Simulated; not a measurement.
# LaFeGe3, revPBE: a self-consistent calculation at fixed positions

Program: an electronic-structure code (development build), plane waves with its own PAW datasets. The cell is strained, with displaced atoms. It was generated, and needn't be a real material.

## Input

Lengths are in Å, energies in eV and positions fractional. Keys for the starting density, mixing and convergence are left out.

```yaml
crystal:
  lattice:
    - [0.006838, 4.432717, 0.136476]
    - [4.377834, 0.006838, 0.024883]
    - [2.163918, 2.063911, -4.865297]
  atoms:
    - { symbol: La, position: [0.005328, 0.961194, 0.023863] }
    - { symbol: Fe, position: [0.631379, 0.657482, 0.655227] }
    - { symbol: Ge, position: [0.509116, 0.402992, 0.130659] }
    - { symbol: Ge, position: [0.688355, 0.266694, 0.473172] }
    - { symbol: Ge, position: [0.25369, 0.698578, 0.474966] }
kpoints:
  mp_grid: { grid: [4, 5, 4], shift: [0.5, 0.5, 0.0] }
magnetization:
  spin_polarized: false
scf:
  occupations: { method: fermi_dirac }
  lower_state_search: "off"
hamiltonian:
  pseudopotentials: { kind: paw }
  xc: revpbe
basis:
  ecutwfc: 420
```

## Result

- Free energy: -23639.2305 eV per cell, -4727.8461 eV per atom (its zero depends on the PAW datasets)
- Energy extrapolated to zero smearing: -23639.1792 eV per cell
- Valence electrons: 69
- k-points at the start of the run: 40
- Spin: not polarised

Electrons near each atom are the smooth valence density's integral over a sphere (radii in Å: La 1.40, Fe 1.40, Ge 1.40). The spheres may overlap, only waves up to 11 Å⁻¹ are summed, and the values aren't ionic charges.

| Atom | Electrons |
|---|---|
| La 1 | 8.26 |
| Fe 2 | 16.08 |
| Ge 3 | 13.27 |
| Ge 4 | 13.33 |
| Ge 5 | 13.15 |

Long-wave Fourier components of the smooth valence density, as its integral over the cell times exp(-iG·r), in electrons:

| h k l | d, Å | Re | Im |
|---|---|---|---|
| 0 0 1 | 4.939 | -16.1 | -2.10 |
| 1 0 0 | 4.136 | -18.7 | 9.44 |
| 0 1 0 | 4.019 | -15.3 | 5.64 |
| 0 1 1 | 3.986 | -5.58 | -8.08 |
| 1 0 1 | 3.949 | 0.06 | -3.83 |
| 1 1 1 | 3.116 | 7.02 | -6.99 |
| 1 -1 0 | 3.108 | 5.39 | -6.68 |
| 1 0 -1 | 2.724 | 11.0 | -4.24 |
| 1 1 0 | 2.700 | 25.7 | 0.22 |
| 1 -1 -1 | 2.674 | 24.1 | -10.2 |
| 0 1 -1 | 2.646 | 16.1 | -8.04 |
| 0 1 2 | 2.617 | 5.52 | 8.07 |
| 1 -1 1 | 2.589 | 11.8 | 1.24 |
| 1 1 2 | 2.576 | 12.8 | 8.06 |

This state isn't known to be the ground state.
